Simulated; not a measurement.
# ErRh3B2, r2SCAN +U: a self-consistent calculation at fixed positions

Program: an electronic-structure code (development build), plane waves with its own PAW datasets. The cell matches entry 1510670 of the Crystallography Open Database, at 0.983 times its volume per atom.

## Input

Lengths are in Å, energies in eV and positions fractional. Keys for the starting density, mixing and convergence are left out.

```yaml
crystal:
  lattice:
    - [2.66344765, 4.59815057, 0.0]
    - [2.66344765, -4.59815057, 0.0]
    - [0.01881016, 0.0, -3.07896139]
  atoms:
    - { symbol: Er, position: [0.0, 0.0, 0.0], spin: 3.0 }
    - { symbol: Rh, position: [0.5, 0.5, 0.5], spin: 1.0 }
    - { symbol: Rh, position: [0.5, 0.0, 0.5], spin: 1.0 }
    - { symbol: Rh, position: [0.0, 0.5, 0.5], spin: 1.0 }
    - { symbol: B, position: [0.336, 0.664, 0.0] }
    - { symbol: B, position: [0.664, 0.336, 0.0] }
kpoints:
  mp_grid: { grid: [4, 4, 6], shift: [0.0, 0.0, 0.0] }
magnetization:
  spin_polarized: true
scf:
  occupations: { method: tetrahedron }
hamiltonian:
  pseudopotentials: { kind: paw }
  xc: r2scan
  hubbard:
    projectors: all-electron-ortho-atomic
    sites: [{ species: Er, l: f, u: 5.38, j: 0.75 }]
basis:
  ecutwfc: 500
```

## Result

- Free energy: -31664.0467 eV per cell, -5277.3411 eV per atom (its zero depends on the PAW datasets)
- Valence electrons: 79
- k-points at the start of the run: 34
- Spin: collinear
- Total spin moment of the cell: about 3.0 μB

Electrons near each atom are the smooth valence density's integral over a sphere (radii in Å: Er 1.40, Rh 1.40, B 1.15). The spheres may overlap, only waves up to 11 Å⁻¹ are summed, and the values aren't ionic charges. The spin moments are the program's own, from other spheres that don't overlap.

| Atom | Electrons | Spin moment, μB |
|---|---|---|
| Er 1 | 19.89 | 3.05 |
| Rh 2 | 16.86 | -0.02 |
| Rh 3 | 16.80 | -0.01 |
| Rh 4 | 16.80 | -0.01 |
| B 5 | 3.12 | 0.00 |
| B 6 | 3.12 | 0.00 |

Eigenvalues of the Hubbard occupation matrices (spin up; spin down):

- Er 1 4f: 1.00 1.00 1.00 1.00 1.00 1.00 1.00; 0.00 0.01 0.01 1.00 1.00 1.00 1.00

Long-wave Fourier components of the smooth valence density, as its integral over the cell times exp(-iG·r), in electrons:

| h k l | d, Å | Re | Im |
|---|---|---|---|
| 0 1 0 | 4.609 | 1.81 | 0.00 |
| 1 0 0 | 4.609 | 1.81 | 0.00 |
| 1 -1 0 | 4.598 | 2.00 | 0.00 |
| 0 0 1 | 3.079 | -15.5 | 0.00 |
| 1 1 0 | 2.663 | 5.58 | 0.00 |
| 1 -2 0 | 2.657 | 5.56 | 0.00 |
| 2 -1 0 | 2.657 | 5.56 | 0.00 |
| 0 1 1 | 2.567 | 21.0 | 0.00 |
| 1 0 1 | 2.567 | 21.0 | 0.00 |
| 1 -1 1 | 2.558 | 21.0 | 0.00 |
| 1 -1 -1 | 2.558 | 21.0 | 0.00 |
| 0 1 -1 | 2.554 | 20.9 | 0.00 |
| 1 0 -1 | 2.554 | 20.9 | 0.00 |
| 0 2 0 | 2.305 | 35.2 | 0.00 |

This state isn't known to be the ground state. An open f shell has many self-consistent states, and a run often ends in a higher one.
